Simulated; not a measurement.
# Zn5Y, r2SCAN: a self-consistent calculation at fixed positions

Program: an electronic-structure code (development build), plane waves with its own PAW datasets. The cell is a known structure type with other elements put in, at an estimated volume. It was generated, and needn't be a real material.

## Input

Lengths are in Å, energies in eV and positions fractional. Keys for the starting density, mixing and convergence are left out.

```yaml
crystal:
  lattice:
    - [2.657604, 4.603105, 0.0]
    - [-2.657604, 4.603105, 0.0]
    - [0.0, 0.0, 4.219319]
  atoms:
    - { symbol: Zn, position: [0.3333, 0.3334, 0.0] }
    - { symbol: Zn, position: [0.6666, 0.6667, 0.0] }
    - { symbol: "Y", position: [0.0, 0.0, 0.0] }
    - { symbol: Zn, position: [0.5, 0.5, 0.5] }
    - { symbol: Zn, position: [0.5, 0.0, 0.5] }
    - { symbol: Zn, position: [0.0, 0.5, 0.5] }
kpoints:
  mp_grid: { grid: [4, 4, 4], shift: [0.0, 0.0, 0.0] }
magnetization:
  spin_polarized: false
scf:
  occupations: { method: tetrahedron }
  lower_state_search: "off"
hamiltonian:
  pseudopotentials: { kind: paw }
  xc: r2scan
basis:
  ecutwfc: 500
```

## Result

- Free energy: -20490.0509 eV per cell, -3415.0085 eV per atom (its zero depends on the PAW datasets)
- Valence electrons: 71
- k-points at the start of the run: 21
- Spin: not polarised

Electrons near each atom are the smooth valence density's integral over a sphere (radii in Å: Zn 1.40, Y 1.40). The spheres may overlap, only waves up to 11 Å⁻¹ are summed, and the values aren't ionic charges.

| Atom | Electrons |
|---|---|
| Zn 1 | 11.45 |
| Zn 2 | 11.45 |
| Y 3 | 8.75 |
| Zn 4 | 11.43 |
| Zn 5 | 11.43 |
| Zn 6 | 11.43 |

Long-wave Fourier components of the smooth valence density, as its integral over the cell times exp(-iG·r), in electrons:

| h k l | d, Å | Re | Im |
|---|---|---|---|
| 0 1 0 | 4.603 | -12.7 | 0.00 |
| 1 0 0 | 4.603 | -12.7 | 0.00 |
| 1 1 0 | 4.603 | -12.6 | 0.00 |
| 0 0 1 | 4.219 | -2.78 | 0.00 |
| 0 1 1 | 3.110 | 5.35 | 0.00 |
| 0 1 -1 | 3.110 | 5.35 | 0.00 |
| 1 0 1 | 3.110 | 5.35 | 0.00 |
| 1 0 -1 | 3.110 | 5.35 | 0.00 |
| 1 1 1 | 3.110 | 5.35 | 0.00 |
| 1 1 -1 | 3.110 | 5.35 | 0.00 |
| 1 -1 0 | 2.658 | 12.3 | 0.01 |
| 1 2 0 | 2.658 | 12.3 | 0.00 |
| 2 1 0 | 2.658 | 12.3 | 0.00 |
| 0 2 0 | 2.302 | 17.8 | 0.00 |

This state isn't known to be the ground state.
